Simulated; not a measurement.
# Fe2Sr2Bi4, a composed functional: a self-consistent calculation at fixed positions

Program: an electronic-structure code (development build), plane waves with its own PAW datasets. The cell is a known structure type with other elements put in, then strained and with its atoms displaced. It was generated, and needn't be a real material.

## Input

Lengths are in Å, energies in eV and positions fractional. Keys for the starting density, mixing and convergence are left out.

```yaml
crystal:
  lattice:
    - [0.118115, 4.496775, -0.005595]
    - [4.639862, 0.118115, 0.115985]
    - [2.086114, 2.321573, -11.482806]
  atoms:
    - { symbol: Fe, position: [0.770008, 0.298217, 0.494787] }
    - { symbol: Fe, position: [0.230715, 0.838334, 0.486374] }
    - { symbol: Sr, position: [0.143003, 0.041405, 0.7702] }
    - { symbol: Sr, position: [0.868431, 0.882277, 0.207042] }
    - { symbol: Bi, position: [0.293588, 0.269973, 0.364103] }
    - { symbol: Bi, position: [0.649379, 0.625006, 0.676129] }
    - { symbol: Bi, position: [0.476535, 0.977869, 0.998551] }
    - { symbol: Bi, position: [0.095066, 0.560441, 0.964028] }
kpoints:
  mp_grid: { grid: [4, 4, 2], shift: [0.0, 0.5, 0.0] }
magnetization:
  spin_polarized: false
scf:
  occupations: { method: gaussian, width: 0.2441 }
  lower_state_search: "off"
hamiltonian:
  pseudopotentials: { kind: paw }
  xc: { exchange: { rpbe: 0.23, b88: 0.77 }, correlation: lda }
basis:
  ecutwfc: 420
```

## Result

- Free energy: -66356.5003 eV per cell, -8294.5625 eV per atom (its zero depends on the PAW datasets)
- Energy extrapolated to zero smearing: -66356.3375 eV per cell
- Valence electrons: 112
- k-points at the start of the run: 16
- Spin: not polarised

Electrons near each atom are the smooth valence density's integral over a sphere (radii in Å: Fe 1.40, Sr 1.40, Bi 1.40). The spheres may overlap, only waves up to 11 Å⁻¹ are summed, and the values aren't ionic charges.

| Atom | Electrons |
|---|---|
| Fe 1 | 15.28 |
| Fe 2 | 15.45 |
| Sr 3 | 8.15 |
| Sr 4 | 8.02 |
| Bi 5 | 13.15 |
| Bi 6 | 12.94 |
| Bi 7 | 13.06 |
| Bi 8 | 13.06 |

Long-wave Fourier components of the smooth valence density, as its integral over the cell times exp(-iG·r), in electrons:

| h k l | d, Å | Re | Im |
|---|---|---|---|
| 0 0 1 | 11.527 | -15.1 | 3.79 |
| 0 0 2 | 5.763 | 29.1 | 9.36 |
| 0 1 0 | 4.585 | 6.10 | 3.95 |
| 0 1 1 | 4.496 | -5.25 | 4.76 |
| 1 0 1 | 4.413 | -4.20 | -6.02 |
| 1 0 0 | 4.406 | 0.69 | -9.82 |
| 0 1 -1 | 4.058 | 13.0 | 17.5 |
| 1 0 2 | 3.886 | 20.9 | -4.32 |
| 0 1 2 | 3.881 | 14.7 | -0.97 |
| 1 0 -1 | 3.871 | 6.01 | -1.91 |
| 0 0 3 | 3.842 | 3.90 | -6.86 |
| 0 1 -2 | 3.353 | -13.5 | -2.16 |
| 1 1 1 | 3.311 | -11.3 | 21.7 |
| 1 0 3 | 3.225 | -24.6 | -1.32 |

This state isn't known to be the ground state.
